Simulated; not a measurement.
# BiS, PBE: a self-consistent calculation at fixed positions

Program: an electronic-structure code (development build), plane waves with its own PAW datasets. The cell is a known structure type with other elements put in, at an estimated volume. It was generated, and needn't be a real material.

## Input

Lengths are in Å, energies in eV and positions fractional. Keys for the starting density, mixing and convergence are left out.

```yaml
crystal:
  lattice:
    - [0.0, 2.959768, 2.959768]
    - [2.959768, 0.0, 2.959768]
    - [2.959768, 2.959768, 0.0]
  atoms:
    - { symbol: Bi, position: [0.0, 0.0, 0.0] }
    - { symbol: S, position: [0.5, 0.5, 0.5] }
kpoints:
  mp_grid: { grid: [5, 5, 5], shift: [0.0, 0.0, 0.0] }
magnetization:
  spin_polarized: false
scf:
  occupations: { method: methfessel_paxton, width: 0.1626 }
  lower_state_search: "off"
hamiltonian:
  pseudopotentials: { kind: paw }
  xc: pbe
basis:
  ecutwfc: 420
```

## Result

- Free energy: -13298.6544 eV per cell, -6649.3272 eV per atom (its zero depends on the PAW datasets)
- Energy extrapolated to zero smearing: -13298.6517 eV per cell
- Valence electrons: 21
- k-points at the start of the run: 10
- Spin: not polarised

Electrons near each atom are the smooth valence density's integral over a sphere (radii in Å: Bi 1.40, S 1.32). The spheres may overlap, only waves up to 11 Å⁻¹ are summed, and the values aren't ionic charges.

| Atom | Electrons |
|---|---|
| Bi 1 | 12.64 |
| S 2 | 5.19 |

Long-wave Fourier components of the smooth valence density, as its integral over the cell times exp(-iG·r), in electrons:

| h k l | d, Å | Re | Im |
|---|---|---|---|
| 0 1 0 | 3.418 | 5.71 | 0.00 |
| 1 0 0 | 3.418 | 5.71 | 0.00 |
| 0 0 1 | 3.418 | 5.71 | 0.00 |
| 1 1 1 | 3.418 | 5.71 | 0.00 |
| 0 1 1 | 2.960 | 10.3 | 0.00 |
| 1 0 1 | 2.960 | 10.3 | 0.00 |
| 1 1 0 | 2.960 | 10.3 | 0.00 |
| 0 1 -1 | 2.093 | 5.74 | 0.00 |
| 1 0 -1 | 2.093 | 5.74 | 0.00 |
| 1 1 2 | 2.093 | 5.74 | 0.00 |
| 1 2 1 | 2.093 | 5.74 | 0.00 |
| 1 -1 0 | 2.093 | 5.74 | 0.00 |
| 2 1 1 | 2.093 | 5.74 | 0.00 |
| 0 2 1 | 1.785 | 3.13 | 0.00 |

This state isn't known to be the ground state.
